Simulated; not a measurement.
# Ba2Zn2P2F2, r2SCAN0: a self-consistent calculation at fixed positions

Program: an electronic-structure code (development build), plane waves with its own PAW datasets. The cell is strained, with displaced atoms. It was generated, and needn't be a real material.

## Input

Lengths are in Å, energies in eV and positions fractional. Keys for the starting density, mixing and convergence are left out.

```yaml
crystal:
  lattice:
    - [4.144987, 0.002275, -0.018008]
    - [0.002275, 4.120775, -0.000804]
    - [-0.040976, -0.001829, 9.385667]
  atoms:
    - { symbol: Ba, position: [0.191302, 0.266312, 0.322022] }
    - { symbol: Ba, position: [0.767572, 0.766533, 0.67752] }
    - { symbol: Zn, position: [0.248597, 0.713662, 0.996036] }
    - { symbol: Zn, position: [0.762309, 0.189601, 0.960969] }
    - { symbol: P, position: [0.695369, 0.753483, 0.162792] }
    - { symbol: P, position: [0.239584, 0.202566, 0.824291] }
    - { symbol: F, position: [0.324252, 0.72075, 0.504263] }
    - { symbol: F, position: [0.69734, 0.242616, 0.469034] }
kpoints:
  mp_grid: { grid: [3, 3, 1], shift: [0, 0, 0] }
magnetization:
  spin_polarized: false
scf:
  occupations: { method: fermi_dirac, width: 0.0279 }
hamiltonian:
  pseudopotentials: { kind: paw }
  xc: r2scan0
basis:
  ecutwfc: 500
```

## Result

The hybrid ran on the mesh above. Its free energy and density were then corrected to a 4×5×2 mesh, by adding the change that an r2SCAN run showed between the two meshes.

- Free energy: -21723.9983 eV per cell, -2715.4998 eV per atom (its zero depends on the PAW datasets)
- Valence electrons: 68
- k-points at the start of the run: 5
- Spin: not polarised

Electrons near each atom are the smooth valence density's integral over a sphere (radii in Å: Ba 1.40, Zn 1.40, P 1.39, F 0.96). The spheres may overlap, only waves up to 11 Å⁻¹ are summed, and the values aren't ionic charges.

| Atom | Electrons |
|---|---|
| Ba 1 | 7.39 |
| Ba 2 | 7.38 |
| Zn 3 | 11.20 |
| Zn 4 | 11.25 |
| P 5 | 4.44 |
| P 6 | 4.65 |
| F 7 | 6.77 |
| F 8 | 6.77 |

Long-wave Fourier components of the smooth valence density, as its integral over the cell times exp(-iG·r), in electrons:

| h k l | d, Å | Re | Im |
|---|---|---|---|
| 0 0 1 | 9.385 | 5.67 | 2.02 |
| 0 0 2 | 4.693 | 20.4 | 7.03 |
| 1 0 0 | 4.145 | -2.36 | 0.44 |
| 0 1 0 | 4.121 | 1.52 | 0.45 |
| 1 0 -1 | 3.804 | 8.65 | -0.89 |
| 1 0 1 | 3.779 | -0.34 | -0.14 |
| 0 1 -1 | 3.774 | 6.00 | -1.35 |
| 0 1 1 | 3.773 | -1.01 | 3.23 |
| 0 0 3 | 3.128 | 7.73 | 3.25 |
| 1 0 -2 | 3.120 | -7.41 | -2.09 |
| 0 1 -2 | 3.097 | -15.0 | 0.52 |
| 0 1 2 | 3.096 | 14.4 | 3.37 |
| 1 0 2 | 3.093 | -1.74 | 0.28 |
| 1 1 0 | 2.924 | 16.9 | 3.58 |

This state isn't known to be the ground state.
